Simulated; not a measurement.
# Ge4Ce2Ag4, PBE: a self-consistent calculation at fixed positions

Program: an electronic-structure code (development build), plane waves with its own PAW datasets. The cell matches entry 1509772 of the Crystallography Open Database, at 1.016 times its volume per atom.

## Input

Lengths are in Å, energies in eV and positions fractional. Keys for the starting density, mixing and convergence are left out.

```yaml
crystal:
  lattice:
    - [0.0, 0.0, 11.0374477]
    - [-4.32249773, 4.32249773, 0.0]
    - [2.16124887, 2.16124887, -5.51872385]
  atoms:
    - { symbol: Ge, position: [0.38, 0.0, 0.0] }
    - { symbol: Ge, position: [0.88, 0.5, 0.0] }
    - { symbol: Ge, position: [0.12, 0.5, 0.0] }
    - { symbol: Ge, position: [0.62, 0.0, 0.0] }
    - { symbol: Ce, position: [0.0, 0.0, 0.0] }
    - { symbol: Ce, position: [0.5, 0.5, 0.0] }
    - { symbol: Ag, position: [0.0, 0.75, 0.5] }
    - { symbol: Ag, position: [0.5, 0.25, 0.5] }
    - { symbol: Ag, position: [0.0, 0.25, 0.5] }
    - { symbol: Ag, position: [0.5, 0.75, 0.5] }
kpoints:
  mp_grid: { grid: [4, 3, 6], shift: [0.5, 0.0, 0.5] }
magnetization:
  spin_polarized: true
scf:
  occupations: { method: gaussian, width: 0.0187 }
hamiltonian:
  pseudopotentials: { kind: paw }
  xc: pbe
basis:
  ecutwfc: 420
```

## Result

- Free energy: -60696.8891 eV per cell, -6069.6889 eV per atom (its zero depends on the PAW datasets)
- Energy extrapolated to zero smearing: -60696.8883 eV per cell
- Valence electrons: 156
- k-points at the start of the run: 36 (the crystal's symmetry wasn't imposed)
- Spin: collinear
- Total spin moment of the cell: about 1.7 μB

Electrons near each atom are the smooth valence density's integral over a sphere (radii in Å: Ge 1.40, Ce 1.40, Ag 1.40). The spheres may overlap, only waves up to 11 Å⁻¹ are summed, and the values aren't ionic charges. The spin moments are the program's own, from other spheres that don't overlap.

| Atom | Electrons | Spin moment, μB |
|---|---|---|
| Ge 1 | 13.06 | 0.00 |
| Ge 2 | 13.06 | 0.00 |
| Ge 3 | 13.06 | 0.00 |
| Ge 4 | 13.06 | 0.00 |
| Ce 5 | 9.27 | 0.86 |
| Ce 6 | 9.27 | 0.86 |
| Ag 7 | 18.26 | 0.00 |
| Ag 8 | 18.26 | 0.00 |
| Ag 9 | 18.26 | 0.00 |
| Ag 10 | 18.26 | 0.00 |

Long-wave Fourier components of the smooth valence density, as its integral over the cell times exp(-iG·r), in electrons:

| h k l | d, Å | Re | Im |
|---|---|---|---|
| 2 0 -1 | 5.519 | -46.0 | 0.00 |
| 1 1 0 | 4.025 | -19.1 | 0.00 |
| 1 1 -1 | 4.025 | -19.1 | 0.00 |
| 1 -1 0 | 4.025 | -19.1 | 0.00 |
| 1 -1 -1 | 4.025 | -19.1 | 0.00 |
| 0 0 1 | 3.057 | -2.88 | 0.00 |
| 0 2 0 | 3.057 | -2.90 | 0.00 |
| 3 1 -2 | 2.802 | 31.7 | 0.00 |
| 3 1 -1 | 2.802 | 31.7 | 0.00 |
| 3 -1 -2 | 2.802 | 31.7 | 0.00 |
| 3 -1 -1 | 2.802 | 31.7 | 0.00 |
| 4 0 -2 | 2.759 | 18.4 | 0.00 |
| 2 0 0 | 2.674 | 55.6 | 0.00 |
| 2 0 -2 | 2.674 | 55.6 | 0.00 |

This state isn't known to be the ground state. An open f shell has many self-consistent states, and a run often ends in a higher one.
